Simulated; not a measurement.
# Ge2La, PBE: a self-consistent calculation at fixed positions

Program: an electronic-structure code (development build), plane waves with its own PAW datasets. The cell is a known structure type with other elements put in, then strained and with its atoms displaced. It was generated, and needn't be a real material.

## Input

Lengths are in Å, energies in eV and positions fractional. Keys for the starting density, mixing and convergence are left out.

```yaml
crystal:
  lattice:
    - [4.425734, 0.047581, 0.064734]
    - [-2.17166, 3.852917, 0.119871]
    - [0.061659, 0.167438, 4.232347]
  atoms:
    - { symbol: Ge, position: [0.349824, 0.668286, 0.465439] }
    - { symbol: Ge, position: [0.651501, 0.347217, 0.507748] }
    - { symbol: La, position: [0.013109, 0.00737, 0.004833] }
kpoints:
  mp_grid: { grid: [5, 5, 4], shift: [0.0, 0.0, 0.5] }
magnetization:
  spin_polarized: false
scf:
  occupations: { method: fermi_dirac }
  lower_state_search: "off"
hamiltonian:
  pseudopotentials: { kind: paw }
  xc: pbe
basis:
  ecutwfc: 420
```

## Result

- Free energy: -14841.8382 eV per cell, -4947.2794 eV per atom (its zero depends on the PAW datasets)
- Energy extrapolated to zero smearing: -14841.8019 eV per cell
- Valence electrons: 39
- k-points at the start of the run: 50
- Spin: not polarised

Electrons near each atom are the smooth valence density's integral over a sphere (radii in Å: Ge 1.40, La 1.40). The spheres may overlap, only waves up to 11 Å⁻¹ are summed, and the values aren't ionic charges.

| Atom | Electrons |
|---|---|
| Ge 1 | 13.02 |
| Ge 2 | 13.02 |
| La 3 | 8.22 |

Long-wave Fourier components of the smooth valence density, as its integral over the cell times exp(-iG·r), in electrons:

| h k l | d, Å | Re | Im |
|---|---|---|---|
| 0 0 1 | 4.221 | -16.1 | -2.09 |
| 1 0 0 | 3.873 | -7.16 | -0.42 |
| 0 1 0 | 3.867 | -6.02 | 0.31 |
| 1 -1 0 | 3.808 | -2.63 | -0.58 |
| 0 1 1 | 2.970 | 16.2 | 0.14 |
| 1 0 1 | 2.949 | 12.8 | 0.28 |
| 1 -1 -1 | 2.848 | 8.24 | -0.20 |
| 1 -1 1 | 2.807 | 12.6 | 0.95 |
| 1 0 -1 | 2.767 | 15.9 | -1.28 |
| 0 1 -1 | 2.746 | 10.8 | -1.06 |
| 1 1 0 | 2.247 | 18.0 | -1.12 |
| 2 -1 0 | 2.212 | 17.3 | 0.38 |
| 1 -2 0 | 2.209 | 17.5 | 1.47 |
| 0 0 2 | 2.111 | 16.0 | 2.34 |

This state isn't known to be the ground state.
